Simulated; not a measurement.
# Pr3Ge4Li4, PBE: a self-consistent calculation at fixed positions

Program: an electronic-structure code (development build), plane waves with its own PAW datasets. The cell is strained, with displaced atoms. It was generated, and needn't be a real material.

## Input

Lengths are in Å, energies in eV and positions fractional. Keys for the starting density, mixing and convergence are left out.

```yaml
crystal:
  lattice:
    - [-0.249875, 6.957591, -0.083485]
    - [4.485506, -0.162178, 0.013355]
    - [2.095663, 3.487589, -7.212712]
  atoms:
    - { symbol: Pr, position: [0.00679, 0.046233, 0.961153] }
    - { symbol: Pr, position: [0.361138, 0.9246, 0.265519] }
    - { symbol: Pr, position: [0.630205, 0.184443, 0.735452] }
    - { symbol: Ge, position: [0.699603, 0.426571, 0.012686] }
    - { symbol: Ge, position: [0.267043, 0.486281, 0.996288] }
    - { symbol: Ge, position: [0.216597, 0.206, 0.583362] }
    - { symbol: Ge, position: [0.810267, 0.803519, 0.415768] }
    - { symbol: Li, position: [0.658042, 0.294317, 0.358714] }
    - { symbol: Li, position: [0.012128, 0.381307, 0.326989] }
    - { symbol: Li, position: [0.380013, 0.644304, 0.683895] }
    - { symbol: Li, position: [0.996831, 0.755095, 0.591745] }
kpoints:
  mp_grid: { grid: [3, 4, 3], shift: [0.0, 0.5, 0.5] }
magnetization:
  spin_polarized: false
scf:
  occupations: { method: fermi_dirac }
  lower_state_search: "off"
hamiltonian:
  pseudopotentials: { kind: paw }
  xc: pbe
basis:
  ecutwfc: 420
```

## Result

- Free energy: -38805.2481 eV per cell, -3527.7498 eV per atom (its zero depends on the PAW datasets)
- Energy extrapolated to zero smearing: -38804.6058 eV per cell
- Valence electrons: 107
- k-points at the start of the run: 18
- Spin: not polarised

Electrons near each atom are the smooth valence density's integral over a sphere (radii in Å: Pr 1.40, Ge 1.40, Li 1.40). The spheres may overlap, only waves up to 11 Å⁻¹ are summed, and the values aren't ionic charges.

| Atom | Electrons |
|---|---|
| Pr 1 | 10.52 |
| Pr 2 | 10.40 |
| Pr 3 | 10.40 |
| Ge 4 | 12.99 |
| Ge 5 | 12.99 |
| Ge 6 | 13.02 |
| Ge 7 | 12.99 |
| Li 8 | 2.94 |
| Li 9 | 3.02 |
| Li 10 | 3.04 |
| Li 11 | 3.08 |

Long-wave Fourier components of the smooth valence density, as its integral over the cell times exp(-iG·r), in electrons:

| h k l | d, Å | Re | Im |
|---|---|---|---|
| 0 0 1 | 7.176 | 5.75 | 1.33 |
| 1 0 1 | 6.310 | -0.77 | -1.20 |
| 1 0 0 | 6.191 | 0.58 | -1.76 |
| 0 1 0 | 4.279 | 0.11 | -12.2 |
| 0 1 1 | 4.268 | -2.86 | -9.65 |
| 1 0 2 | 3.985 | -0.30 | 5.31 |
| 1 0 -1 | 3.896 | -6.49 | -0.45 |
| 1 -1 0 | 3.892 | 13.0 | -5.01 |
| 1 1 1 | 3.645 | 19.0 | 4.37 |
| 0 0 2 | 3.588 | 22.1 | 2.57 |
| 2 0 1 | 3.471 | 15.7 | -4.80 |
| 1 -1 1 | 3.447 | -11.1 | 7.87 |
| 1 -1 -1 | 3.396 | -6.48 | 0.45 |
| 0 1 -1 | 3.276 | -31.2 | -6.44 |

This state isn't known to be the ground state.
